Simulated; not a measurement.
# Rb4Cu2Rh4Br4, PBE: a self-consistent calculation at fixed positions

Program: an electronic-structure code (development build), plane waves with its own PAW datasets. The cell is a known structure type with other elements put in, at an estimated volume. It was generated, and needn't be a real material.

## Input

Lengths are in Å, energies in eV and positions fractional. Keys for the starting density, mixing and convergence are left out.

```yaml
crystal:
  lattice:
    - [0.0, 7.047696, 0.0]
    - [7.907978, -3.523848, 0.0]
    - [0.0, 0.0, -7.065213]
  atoms:
    - { symbol: Rb, position: [0.3672, 0.7344, 0.0] }
    - { symbol: Rb, position: [0.1328, 0.2656, 0.5] }
    - { symbol: Rb, position: [0.6328, 0.2656, 0.0] }
    - { symbol: Rb, position: [0.8672, 0.7344, 0.5] }
    - { symbol: Cu, position: [0.0, 0.0, 0.0] }
    - { symbol: Cu, position: [0.5, 0.0, 0.5] }
    - { symbol: Rh, position: [0.221, 0.0, 0.779] }
    - { symbol: Rh, position: [0.279, 0.0, 0.279] }
    - { symbol: Rh, position: [0.779, 0.0, 0.221] }
    - { symbol: Rh, position: [0.721, 0.0, 0.721] }
    - { symbol: Br, position: [0.1555, 0.311, 0.0] }
    - { symbol: Br, position: [0.3445, 0.689, 0.5] }
    - { symbol: Br, position: [0.8445, 0.689, 0.0] }
    - { symbol: Br, position: [0.6555, 0.311, 0.5] }
kpoints:
  mp_grid: { grid: [3, 3, 3], shift: [0.0, 0.0, 0.0] }
magnetization:
  spin_polarized: false
scf:
  occupations: { method: fermi_dirac }
  lower_state_search: "off"
hamiltonian:
  pseudopotentials: { kind: paw }
  xc: pbe
basis:
  ecutwfc: 420
```

## Result

- Free energy: -63060.3786 eV per cell, -4504.3128 eV per atom (its zero depends on the PAW datasets)
- Energy extrapolated to zero smearing: -63060.0399 eV per cell
- Valence electrons: 170
- k-points at the start of the run: 8
- Spin: not polarised

Electrons near each atom are the smooth valence density's integral over a sphere (radii in Å: Rb 1.40, Cu 1.40, Rh 1.40, Br 1.40). The spheres may overlap, only waves up to 11 Å⁻¹ are summed, and the values aren't ionic charges.

| Atom | Electrons |
|---|---|
| Rb 1 | 7.48 |
| Rb 2 | 7.48 |
| Rb 3 | 7.48 |
| Rb 4 | 7.48 |
| Cu 5 | 19.04 |
| Cu 6 | 19.04 |
| Rh 7 | 16.09 |
| Rh 8 | 16.09 |
| Rh 9 | 16.09 |
| Rh 10 | 16.09 |
| Br 11 | 6.05 |
| Br 12 | 6.05 |
| Br 13 | 6.05 |
| Br 14 | 6.05 |

Long-wave Fourier components of the smooth valence density, as its integral over the cell times exp(-iG·r), in electrons:

| h k l | d, Å | Re | Im |
|---|---|---|---|
| 0 1 0 | 7.908 | 87.5 | 0.00 |
| 1 0 1 | 4.758 | 29.6 | 0.00 |
| 1 0 -1 | 4.758 | 29.6 | 0.00 |
| 1 -1 1 | 4.758 | 29.6 | 0.00 |
| 1 -1 -1 | 4.758 | 29.6 | 0.00 |
| 0 2 0 | 3.954 | 50.1 | 0.00 |
| 1 1 1 | 3.624 | 34.3 | 0.00 |
| 1 1 -1 | 3.624 | 34.3 | 0.00 |
| 1 -2 1 | 3.624 | 34.3 | 0.00 |
| 1 -2 -1 | 3.624 | 34.3 | 0.00 |
| 0 0 2 | 3.533 | 20.5 | 0.00 |
| 2 -1 0 | 3.524 | 20.4 | 0.00 |
| 0 1 2 | 3.225 | -19.3 | 0.00 |
| 0 1 -2 | 3.225 | -19.3 | 0.00 |

This state isn't known to be the ground state.
